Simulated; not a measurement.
# F5Be2K, r2SCAN: a self-consistent calculation at fixed positions

Program: an electronic-structure code (development build), plane waves with its own PAW datasets. The cell is a known structure type with other elements put in, then strained and with its atoms displaced. It was generated, and needn't be a real material.

## Input

Lengths are in Å, energies in eV and positions fractional. Keys for the starting density, mixing and convergence are left out.

```yaml
crystal:
  lattice:
    - [3.791432, 2.343182, -0.036785]
    - [3.815784, -2.324862, -0.028174]
    - [0.151551, -0.022379, -5.952255]
  atoms:
    - { symbol: F, position: [0.333554, 0.304713, 0.198727] }
    - { symbol: F, position: [0.537023, 0.969735, 0.458268] }
    - { symbol: Be, position: [0.672087, 0.639701, 0.563809] }
    - { symbol: F, position: [0.678922, 0.680779, 0.823232] }
    - { symbol: F, position: [0.033131, 0.410245, 0.535115] }
    - { symbol: Be, position: [0.344754, 0.260699, 0.437349] }
    - { symbol: F, position: [0.495712, 0.495142, 0.510673] }
    - { symbol: K, position: [0.997433, 0.99016, 0.005108] }
kpoints:
  mp_grid: { grid: [5, 5, 3], shift: [0.5, 0.5, 0.0] }
magnetization:
  spin_polarized: false
scf:
  occupations: { method: fermi_dirac }
  lower_state_search: "off"
hamiltonian:
  pseudopotentials: { kind: paw }
  xc: r2scan
basis:
  ecutwfc: 500
```

## Result

- Free energy: -5786.3262 eV per cell, -723.2908 eV per atom (its zero depends on the PAW datasets)
- Energy extrapolated to zero smearing: -5786.3262 eV per cell
- Valence electrons: 48
- k-points at the start of the run: 38
- Spin: not polarised

Electrons near each atom are the smooth valence density's integral over a sphere (radii in Å: F 0.96, Be 1.31, K 1.40). The spheres may overlap, only waves up to 11 Å⁻¹ are summed, and the values aren't ionic charges.

| Atom | Electrons |
|---|---|
| F 1 | 6.86 |
| F 2 | 7.06 |
| Be 3 | 8.80 |
| F 4 | 6.80 |
| F 5 | 6.97 |
| Be 6 | 10.47 |
| F 7 | 6.99 |
| K 8 | 7.80 |

Long-wave Fourier components of the smooth valence density, as the integral over the cell of the density times exp(-iG·r), in electrons:

| h k l | d, Å | Re | Im |
|---|---|---|---|
| 0 0 1 | 5.951 | -9.31 | -0.40 |
| 0 1 0 | 3.983 | -4.54 | -2.38 |
| 1 0 0 | 3.973 | -6.68 | 0.32 |
| 1 1 0 | 3.801 | -8.54 | -1.33 |
| 0 1 1 | 3.340 | -0.22 | -0.33 |
| 1 0 1 | 3.329 | 0.37 | 3.54 |
| 0 1 -1 | 3.281 | 18.6 | 6.81 |
| 1 0 -1 | 3.280 | 19.0 | -1.82 |
| 1 1 1 | 3.254 | 17.4 | 2.27 |
| 1 1 -1 | 3.155 | -0.88 | 0.51 |
| 0 0 2 | 2.975 | 13.2 | 0.43 |
| 0 1 2 | 2.406 | -5.37 | 3.46 |
| 1 0 2 | 2.400 | -4.24 | -3.48 |
| 1 1 2 | 2.383 | 8.63 | -3.58 |

This state isn't known to be the ground state.
